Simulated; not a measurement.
# Ce2O8V2, r2SCAN: a self-consistent calculation at fixed positions

Program: an electronic-structure code (development build), plane waves with its own PAW datasets. The cell is strained, with displaced atoms. It was generated, and needn't be a real material.

## Input

Lengths are in Å, energies in eV and positions fractional. Keys for the starting density, mixing and convergence are left out.

```yaml
crystal:
  lattice:
    - [-3.637219, 3.61597, 3.158393]
    - [3.620797, -3.703312, 3.23878]
    - [3.620981, 3.687074, -3.257394]
  atoms:
    - { symbol: Ce, position: [0.866426, 0.116601, 0.728249] }
    - { symbol: Ce, position: [0.124926, 0.840454, 0.235787] }
    - { symbol: O, position: [0.266111, 0.196656, 0.061017] }
    - { symbol: O, position: [0.209563, 0.646689, 0.932348] }
    - { symbol: O, position: [0.659225, 0.245705, 0.451903] }
    - { symbol: O, position: [0.223434, 0.264132, 0.58563] }
    - { symbol: O, position: [0.730887, 0.801371, 0.916797] }
    - { symbol: O, position: [0.820225, 0.72295, 0.434742] }
    - { symbol: O, position: [0.35693, 0.796703, 0.53974] }
    - { symbol: O, position: [0.787575, 0.378824, 0.077501] }
    - { symbol: V, position: [0.345634, 0.599261, 0.703342] }
    - { symbol: V, position: [0.625421, 0.379807, 0.25802] }
kpoints:
  mp_grid: { grid: [4, 4, 4], shift: [0.5, 0.0, 0.5] }
magnetization:
  spin_polarized: false
scf:
  occupations: { method: fermi_dirac }
  lower_state_search: standard
hamiltonian:
  pseudopotentials: { kind: paw }
  xc: r2scan
basis:
  ecutwfc: 500
```

## Result

- Free energy: -23578.3823 eV per cell, -1964.8652 eV per atom (its zero depends on the PAW datasets)
- Energy extrapolated to zero smearing: -23578.1508 eV per cell
- Valence electrons: 98
- k-points at the start of the run: 32
- Spin: not polarised

Electrons near each atom are the smooth valence density's integral over a sphere (radii in Å: Ce 1.40, O 0.95, V 1.40). The spheres may overlap, only waves up to 11 Å⁻¹ are summed, and the values aren't ionic charges.

| Atom | Electrons |
|---|---|
| Ce 1 | 9.25 |
| Ce 2 | 9.40 |
| O 3 | 5.74 |
| O 4 | 5.74 |
| O 5 | 5.83 |
| O 6 | 5.80 |
| O 7 | 5.66 |
| O 8 | 5.85 |
| O 9 | 5.81 |
| O 10 | 5.83 |
| V 11 | 14.13 |
| V 12 | 15.46 |

Long-wave Fourier components of the smooth valence density, as its integral over the cell times exp(-iG·r), in electrons:

| h k l | d, Å | Re | Im |
|---|---|---|---|
| 1 -1 0 | 5.153 | -1.42 | -3.27 |
| 0 0 1 | 5.130 | -4.47 | 0.30 |
| 0 1 -1 | 4.877 | 5.93 | -2.04 |
| 1 0 -1 | 4.806 | -5.07 | -0.56 |
| 0 1 0 | 4.781 | -9.42 | 0.69 |
| 1 0 0 | 4.747 | -4.22 | -1.04 |
| 1 -1 1 | 3.651 | -35.8 | 0.43 |
| 1 -1 -1 | 3.621 | 37.3 | -4.42 |
| 1 1 -1 | 3.198 | -0.25 | 1.58 |
| 1 -2 1 | 2.935 | 16.3 | 1.45 |
| 0 1 -2 | 2.932 | 15.9 | -0.36 |
| 1 0 -2 | 2.909 | 16.0 | -2.08 |
| 1 -2 0 | 2.906 | 15.4 | 4.33 |
| 2 -1 -1 | 2.889 | -16.6 | 1.83 |

This state isn't known to be the ground state.
